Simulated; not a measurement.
# HoAu, r2SCAN: a self-consistent calculation at fixed positions

Program: an electronic-structure code (development build), plane waves with its own PAW datasets. The cell is a known structure type with other elements put in, at an estimated volume. It was generated, and needn't be a real material.

## Input

Lengths are in Å, energies in eV and positions fractional. Keys for the starting density, mixing and convergence are left out.

```yaml
crystal:
  lattice:
    - [3.52203, 0.0, 0.0]
    - [0.0, 3.52203, 0.0]
    - [0.0, 0.0, 3.52203]
  atoms:
    - { symbol: Ho, position: [0.0, 0.0, 0.0] }
    - { symbol: Au, position: [0.5, 0.5, 0.5] }
kpoints:
  mp_grid: { grid: [5, 5, 5], shift: [0.0, 0.0, 0.0] }
magnetization:
  spin_polarized: false
scf:
  occupations: { method: fermi_dirac }
  lower_state_search: standard
hamiltonian:
  pseudopotentials: { kind: paw }
  xc: r2scan
basis:
  ecutwfc: 500
```

## Result

- Free energy: -24493.3185 eV per cell, -12246.6592 eV per atom (its zero depends on the PAW datasets)
- Energy extrapolated to zero smearing: -24493.1340 eV per cell
- Valence electrons: 40
- k-points at the start of the run: 63 (the crystal's symmetry wasn't imposed)
- Spin: not polarised

Electrons near each atom are the smooth valence density's integral over a sphere (radii in Å: Ho 1.40, Au 1.40). The spheres may overlap, only waves up to 11 Å⁻¹ are summed, and the values aren't ionic charges.

| Atom | Electrons |
|---|---|
| Ho 1 | 18.98 |
| Au 2 | 17.99 |

Long-wave Fourier components of the smooth valence density, as its integral over the cell times exp(-iG·r), in electrons:

| h k l | d, Å | Re | Im |
|---|---|---|---|
| 0 0 1 | 3.522 | 1.61 | 0.00 |
| 0 1 0 | 3.522 | 1.61 | 0.00 |
| 1 0 0 | 3.522 | 1.61 | 0.00 |
| 0 1 1 | 2.490 | 21.4 | 0.00 |
| 0 1 -1 | 2.490 | 21.4 | 0.00 |
| 1 0 1 | 2.490 | 21.4 | 0.00 |
| 1 0 -1 | 2.490 | 21.4 | 0.00 |
| 1 1 0 | 2.490 | 21.4 | 0.00 |
| 1 -1 0 | 2.490 | 21.4 | 0.00 |
| 1 1 1 | 2.033 | 2.50 | 0.00 |
| 1 1 -1 | 2.033 | 2.50 | 0.00 |
| 1 -1 1 | 2.033 | 2.50 | 0.00 |
| 1 -1 -1 | 2.033 | 2.50 | 0.00 |
| 0 0 2 | 1.761 | 13.4 | 0.00 |

This state isn't known to be the ground state.
